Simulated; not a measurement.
# Ga4Co2, a composed functional: a self-consistent calculation at fixed positions

Program: an electronic-structure code (development build), plane waves with its own PAW datasets. The cell is a known structure type with other elements put in, then strained and with its atoms displaced. It was generated, and needn't be a real material.

## Input

Lengths are in Å, energies in eV and positions fractional. Keys for the starting density, mixing and convergence are left out.

```yaml
crystal:
  lattice:
    - [5.659876, 0.001559, -0.001274]
    - [0.000962, 3.490156, 0.000783]
    - [-0.001109, 0.001106, 4.930797]
  atoms:
    - { symbol: Ga, position: [0.086371, 0.248802, 0.694449] }
    - { symbol: Ga, position: [0.438331, 0.281794, 0.627623] }
    - { symbol: Ga, position: [0.564411, 0.760127, 0.322542] }
    - { symbol: Ga, position: [0.943471, 0.75393, 0.366137] }
    - { symbol: Co, position: [0.232818, 0.27802, 0.170885] }
    - { symbol: Co, position: [0.746771, 0.790948, 0.853664] }
kpoints:
  mp_grid: { grid: [2, 4, 3], shift: [0, 0, 0] }
magnetization:
  spin_polarized: false
scf:
  occupations: { method: fermi_dirac, width: 0.0171 }
hamiltonian:
  pseudopotentials: { kind: paw }
  xc: { exchange: pbe, correlation: pbe, exx: { coeff: 0.129 } }
basis:
  ecutwfc: 420
```

## Result

The hybrid ran on the mesh above. Its free energy and density were then corrected to a 3×5×4 mesh, by adding the change that a PBE run showed between the two meshes.

- Free energy: -25378.9287 eV per cell, -4229.8214 eV per atom (its zero depends on the PAW datasets)
- Valence electrons: 86
- k-points at the start of the run: 14
- Spin: not polarised

Electrons near each atom are the smooth valence density's integral over a sphere (radii in Å: Ga 1.40, Co 1.39). The spheres may overlap, only waves up to 11 Å⁻¹ are summed, and the values aren't ionic charges.

| Atom | Electrons |
|---|---|
| Ga 1 | 12.52 |
| Ga 2 | 12.53 |
| Ga 3 | 12.39 |
| Ga 4 | 12.36 |
| Co 5 | 16.54 |
| Co 6 | 16.38 |

Long-wave Fourier components of the smooth valence density, as its integral over the cell times exp(-iG·r), in electrons:

| h k l | d, Å | Re | Im |
|---|---|---|---|
| 1 0 0 | 5.660 | 0.76 | -1.67 |
| 0 0 1 | 4.931 | -7.45 | -1.10 |
| 1 0 -1 | 3.719 | 11.3 | 1.07 |
| 1 0 1 | 3.717 | -7.53 | 3.31 |
| 0 1 0 | 3.490 | 0.07 | -0.09 |
| 1 1 0 | 2.971 | -38.0 | 5.41 |
| 1 -1 0 | 2.970 | 40.2 | 7.27 |
| 0 1 1 | 2.849 | 10.5 | 3.27 |
| 0 1 -1 | 2.848 | -7.19 | -1.82 |
| 2 0 0 | 2.830 | -1.23 | -5.36 |
| 1 1 1 | 2.545 | -7.57 | -1.71 |
| 1 1 -1 | 2.545 | -4.74 | -4.65 |
| 1 -1 -1 | 2.545 | 3.96 | 5.78 |
| 1 -1 1 | 2.543 | 3.82 | 9.12 |

This state isn't known to be the ground state.
